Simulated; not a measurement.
# Os2Si2La, a composed functional: a self-consistent calculation at fixed positions

Program: an electronic-structure code (development build), plane waves with its own PAW datasets. The cell is strained, with displaced atoms. It was generated, and needn't be a real material.

## Input

Lengths are in Å, energies in eV and positions fractional. Keys for the starting density, mixing and convergence are left out.

```yaml
crystal:
  lattice:
    - [-0.022556, 4.12118, -0.012091]
    - [4.11233, -0.022556, -0.036128]
    - [2.088164, 2.063795, -4.858094]
  atoms:
    - { symbol: Os, position: [0.748074, 0.244941, 0.493491], spin: -2.0 }
    - { symbol: Os, position: [0.266038, 0.748015, 0.496931], spin: 2.0 }
    - { symbol: Si, position: [0.381555, 0.364236, 0.245479] }
    - { symbol: Si, position: [0.630612, 0.620366, 0.756224] }
    - { symbol: La, position: [0.001512, 0.995812, 0.995206] }
kpoints:
  mp_grid: { grid: [3, 3, 2], shift: [0, 0, 0] }
magnetization:
  spin_polarized: true
scf:
  occupations: { method: fermi_dirac }
hamiltonian:
  pseudopotentials: { kind: paw }
  xc:
    exchange: pbe
    correlation: pbe
    exx: { coeff: 0.447, omega: 0.286 }
basis:
  ecutwfc: 420
```

## Result

The hybrid ran on the mesh above. Its free energy and density were then corrected to a 5×5×4 mesh, by adding the change that a PBE run showed between the two meshes.

- Free energy: -30309.2562 eV per cell, -6061.8512 eV per atom (its zero depends on the PAW datasets)
- Valence electrons: 51
- k-points at the start of the run: 10
- Spin: collinear
- Total spin moment of the cell: about -0.2 μB

Electrons near each atom are the smooth valence density's integral over a sphere (radii in Å: Os 1.40, Si 1.40, La 1.40). The spheres may overlap, only waves up to 11 Å⁻¹ are summed, and the values aren't ionic charges. The spin moments are the program's own, from other spheres that don't overlap.

| Atom | Electrons | Spin moment, μB |
|---|---|---|
| Os 1 | 15.25 | -0.06 |
| Os 2 | 15.25 | -0.06 |
| Si 3 | 4.27 | 0.00 |
| Si 4 | 4.17 | 0.00 |
| La 5 | 8.29 | -0.02 |

Long-wave Fourier components of the smooth valence density, as its integral over the cell times exp(-iG·r), in electrons:

| h k l | d, Å | Re | Im |
|---|---|---|---|
| 0 0 1 | 4.833 | -18.3 | -0.56 |
| 0 1 1 | 3.808 | 2.46 | 0.18 |
| 1 0 1 | 3.799 | 4.50 | 0.22 |
| 1 0 0 | 3.783 | 1.80 | 0.10 |
| 0 1 0 | 3.760 | 3.32 | 0.03 |
| 1 -1 0 | 2.927 | -11.9 | 0.86 |
| 1 1 1 | 2.895 | -11.9 | 0.05 |
| 0 1 2 | 2.558 | 4.16 | 0.32 |
| 1 0 2 | 2.546 | 2.48 | 0.08 |
| 1 0 -1 | 2.531 | 4.31 | -0.19 |
| 0 1 -1 | 2.515 | 3.59 | 0.03 |
| 1 -1 -1 | 2.513 | 17.5 | -1.60 |
| 1 1 2 | 2.502 | 17.3 | 0.76 |
| 1 -1 1 | 2.494 | 17.2 | -0.54 |

This state isn't known to be the ground state.
